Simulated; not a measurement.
# Mo2K4O8, r2SCAN: a self-consistent calculation at fixed positions

Program: an electronic-structure code (development build), plane waves with its own PAW datasets. The cell is strained, with displaced atoms. It was generated, and needn't be a real material.

## Input

Lengths are in Å, energies in eV and positions fractional. Keys for the starting density, mixing and convergence are left out.

```yaml
crystal:
  lattice:
    - [-0.013771, 5.993384, -0.024645]
    - [6.11558, -3.010674, -0.037249]
    - [3.293551, 0.020105, -6.669921]
  atoms:
    - { symbol: Mo, position: [0.167351, 0.351386, 0.773779] }
    - { symbol: Mo, position: [0.827055, 0.648607, 0.224237] }
    - { symbol: K, position: [0.856784, 0.680782, 0.748613] }
    - { symbol: K, position: [0.163267, 0.312675, 0.262445] }
    - { symbol: K, position: [0.504894, 0.014683, 0.767577] }
    - { symbol: K, position: [0.492542, 0.977785, 0.22815] }
    - { symbol: O, position: [0.334478, 0.652366, 0.62703] }
    - { symbol: O, position: [0.670429, 0.332404, 0.37893] }
    - { symbol: O, position: [0.089024, 0.1773, 0.634823] }
    - { symbol: O, position: [0.918316, 0.811486, 0.362039] }
    - { symbol: O, position: [0.369466, 0.285667, 0.933593] }
    - { symbol: O, position: [0.1031, 0.719564, 0.074902] }
    - { symbol: O, position: [0.623269, 0.713554, 0.083661] }
    - { symbol: O, position: [0.91427, 0.296257, 0.924762] }
kpoints:
  mp_grid: { grid: [4, 4, 3], shift: [0.0, 0.0, 0.0] }
magnetization:
  spin_polarized: false
scf:
  occupations: { method: tetrahedron }
  lower_state_search: "off"
hamiltonian:
  pseudopotentials: { kind: paw }
  xc: r2scan
basis:
  ecutwfc: 500
```

## Result

- Free energy: -20664.1474 eV per cell, -1476.0105 eV per atom (its zero depends on the PAW datasets)
- Valence electrons: 112
- k-points at the start of the run: 26
- Spin: not polarised

Electrons near each atom are the smooth valence density's integral over a sphere (radii in Å: Mo 1.40, K 1.40, O 0.95). The spheres may overlap, only waves up to 11 Å⁻¹ are summed, and the values aren't ionic charges.

| Atom | Electrons |
|---|---|
| Mo 1 | 15.05 |
| Mo 2 | 14.98 |
| K 3 | 7.87 |
| K 4 | 7.88 |
| K 5 | 7.85 |
| K 6 | 7.85 |
| O 7 | 5.88 |
| O 8 | 5.78 |
| O 9 | 5.75 |
| O 10 | 5.81 |
| O 11 | 5.75 |
| O 12 | 5.80 |
| O 13 | 5.84 |
| O 14 | 5.87 |

Long-wave Fourier components of the smooth valence density, as its integral over the cell times exp(-iG·r), in electrons:

| h k l | d, Å | Re | Im |
|---|---|---|---|
| 0 0 1 | 6.643 | 9.76 | -0.42 |
| 0 1 1 | 5.641 | 13.8 | 0.35 |
| 0 1 0 | 5.455 | -11.3 | 0.15 |
| 1 -1 0 | 5.270 | 7.55 | -0.24 |
| 1 0 0 | 5.236 | 9.94 | -1.31 |
| 1 0 1 | 4.647 | 16.4 | 0.97 |
| 1 -1 -1 | 4.629 | 16.4 | 0.88 |
| 1 -1 1 | 3.762 | -18.2 | -1.09 |
| 1 0 -1 | 3.727 | -17.6 | -1.48 |
| 0 1 2 | 3.662 | 21.0 | -2.15 |
| 0 1 -1 | 3.511 | -17.2 | 1.07 |
| 1 -2 -1 | 3.361 | -10.4 | 0.15 |
| 1 1 1 | 3.349 | -10.0 | -0.51 |
| 0 0 2 | 3.321 | -27.2 | -0.34 |

This state isn't known to be the ground state.
